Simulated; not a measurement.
# Sc4Au4, a composed functional: a self-consistent calculation at fixed positions

Program: an electronic-structure code (development build), plane waves with its own PAW datasets. The cell is a crystal's, with a point defect. It was generated, and needn't be a real material.

## Input

Lengths are in Å, energies in eV and positions fractional. Keys for the starting density, mixing and convergence are left out.

```yaml
crystal:
  lattice:
    - [6.617044, -0.044067, 0.05532]
    - [-0.044067, 6.873107, -0.005459]
    - [0.02766, -0.002729, 3.439699]
  atoms:
    - { symbol: Sc, position: [0.24985, 0.262412, 0.486056] }
    - { symbol: Sc, position: [0.244093, 0.756248, 0.497751] }
    - { symbol: Au, position: [0.759947, 0.244049, 0.5018] }
    - { symbol: Sc, position: [0.754433, 0.767361, 0.504314] }
    - { symbol: Au, position: [0.993997, 0.002951, 0.989693] }
    - { symbol: Au, position: [0.008098, 0.495649, 0.977931] }
    - { symbol: Sc, position: [0.477274, 0.003752, 0.048396] }
    - { symbol: Au, position: [0.491237, 0.495545, 0.009324] }
kpoints:
  mp_grid: { grid: [3, 3, 5], shift: [0.5, 0.0, 0.0] }
magnetization:
  spin_polarized: false
scf:
  occupations: { method: gaussian, width: 0.0276 }
  lower_state_search: "off"
hamiltonian:
  pseudopotentials: { kind: paw }
  xc: { exchange: r2scan, correlation: pbe }
basis:
  ecutwfc: 500
```

## Result

- Free energy: -61212.2729 eV per cell, -7651.5341 eV per atom (its zero depends on the PAW datasets)
- Energy extrapolated to zero smearing: -61212.2719 eV per cell
- Valence electrons: 120
- k-points at the start of the run: 23
- Spin: not polarised

Electrons near each atom are the smooth valence density's integral over a sphere (radii in Å: Sc 1.40, Au 1.40). The spheres may overlap, only waves up to 11 Å⁻¹ are summed, and the values aren't ionic charges.

| Atom | Electrons |
|---|---|
| Sc 1 | 9.54 |
| Sc 2 | 9.54 |
| Au 3 | 17.83 |
| Sc 4 | 9.45 |
| Au 5 | 17.95 |
| Au 6 | 17.92 |
| Sc 7 | 9.62 |
| Au 8 | 17.88 |

Long-wave Fourier components of the smooth valence density, as its integral over the cell times exp(-iG·r), in electrons:

| h k l | d, Å | Re | Im |
|---|---|---|---|
| 0 1 0 | 6.873 | -6.19 | -9.10 |
| 1 0 0 | 6.616 | 9.24 | 4.96 |
| 1 -1 0 | 4.798 | 0.07 | 3.38 |
| 1 1 0 | 4.736 | 14.2 | 2.32 |
| 0 0 1 | 3.439 | 11.8 | -0.53 |
| 0 2 0 | 3.436 | 12.5 | 2.85 |
| 2 0 0 | 3.308 | 11.6 | 4.41 |
| 0 1 -1 | 3.078 | -6.28 | 6.60 |
| 0 1 1 | 3.074 | -7.31 | 2.59 |
| 1 0 1 | 3.072 | 3.57 | -2.24 |
| 1 -2 0 | 3.066 | 3.49 | -7.14 |
| 1 2 0 | 3.033 | 5.52 | -7.43 |
| 1 0 -1 | 3.031 | 5.88 | -12.2 |
| 2 -1 0 | 2.996 | -8.14 | -1.94 |

This state isn't known to be the ground state.
